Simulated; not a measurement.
# S6PtMn, r2SCAN: a self-consistent calculation at fixed positions

Program: an electronic-structure code (development build), plane waves with its own PAW datasets. The cell is a known structure type with other elements put in, then strained and with its atoms displaced. It was generated, and needn't be a real material.

## Input

Lengths are in Å, energies in eV and positions fractional. Keys for the starting density, mixing and convergence are left out.

```yaml
crystal:
  lattice:
    - [6.121076, -0.068947, -0.085992]
    - [-3.120248, 5.139559, 0.153794]
    - [-0.040328, -3.284162, 5.640273]
  atoms:
    - { symbol: S, position: [0.214237, 0.857348, 0.741535] }
    - { symbol: S, position: [0.85298, 0.10156, 0.774964] }
    - { symbol: S, position: [0.626112, 0.557046, 0.787598] }
    - { symbol: S, position: [0.785797, 0.104277, 0.255515] }
    - { symbol: S, position: [0.143913, 0.917332, 0.273707] }
    - { symbol: S, position: [0.312665, 0.473167, 0.253013] }
    - { symbol: Pt, position: [0.966972, 0.944405, 0.946987] }
    - { symbol: Mn, position: [0.503661, 0.957695, 0.463876] }
kpoints:
  mp_grid: { grid: [4, 4, 3], shift: [0.0, 0.5, 0.0] }
magnetization:
  spin_polarized: false
scf:
  occupations: { method: gaussian, width: 0.0647 }
  lower_state_search: "off"
hamiltonian:
  pseudopotentials: { kind: paw }
  xc: r2scan
basis:
  ecutwfc: 500
```

## Result

- Free energy: -21869.1669 eV per cell, -2733.6459 eV per atom (its zero depends on the PAW datasets)
- Energy extrapolated to zero smearing: -21869.1549 eV per cell
- Valence electrons: 69
- k-points at the start of the run: 24
- Spin: not polarised

Electrons near each atom are the smooth valence density's integral over a sphere (radii in Å: S 1.32, Pt 1.40, Mn 1.40). The spheres may overlap, only waves up to 11 Å⁻¹ are summed, and the values aren't ionic charges.

| Atom | Electrons |
|---|---|
| S 1 | 5.33 |
| S 2 | 5.59 |
| S 3 | 5.82 |
| S 4 | 5.20 |
| S 5 | 5.11 |
| S 6 | 5.17 |
| Pt 7 | 18.04 |
| Mn 8 | 14.56 |

Long-wave Fourier components of the smooth valence density, as its integral over the cell times exp(-iG·r), in electrons:

| h k l | d, Å | Re | Im |
|---|---|---|---|
| 0 0 1 | 5.709 | 2.16 | 1.90 |
| 1 -1 0 | 5.128 | 4.65 | 4.07 |
| 1 0 0 | 4.970 | 4.03 | 2.42 |
| 0 1 -1 | 4.833 | 4.07 | -0.03 |
| 0 1 0 | 4.466 | 29.7 | 9.14 |
| 1 0 -1 | 4.446 | 29.9 | -1.77 |
| 1 -1 1 | 4.417 | 30.6 | 2.70 |
| 1 -1 -1 | 3.407 | 17.8 | -10.5 |
| 1 0 1 | 3.301 | 16.4 | 8.75 |
| 0 1 -2 | 3.213 | 17.9 | -6.39 |
| 2 -1 0 | 3.059 | 12.6 | -1.75 |
| 1 -2 1 | 3.001 | 14.6 | -6.08 |
| 1 1 -1 | 2.945 | 14.9 | 1.34 |
| 0 1 1 | 2.901 | -3.43 | 1.08 |

This state isn't known to be the ground state.
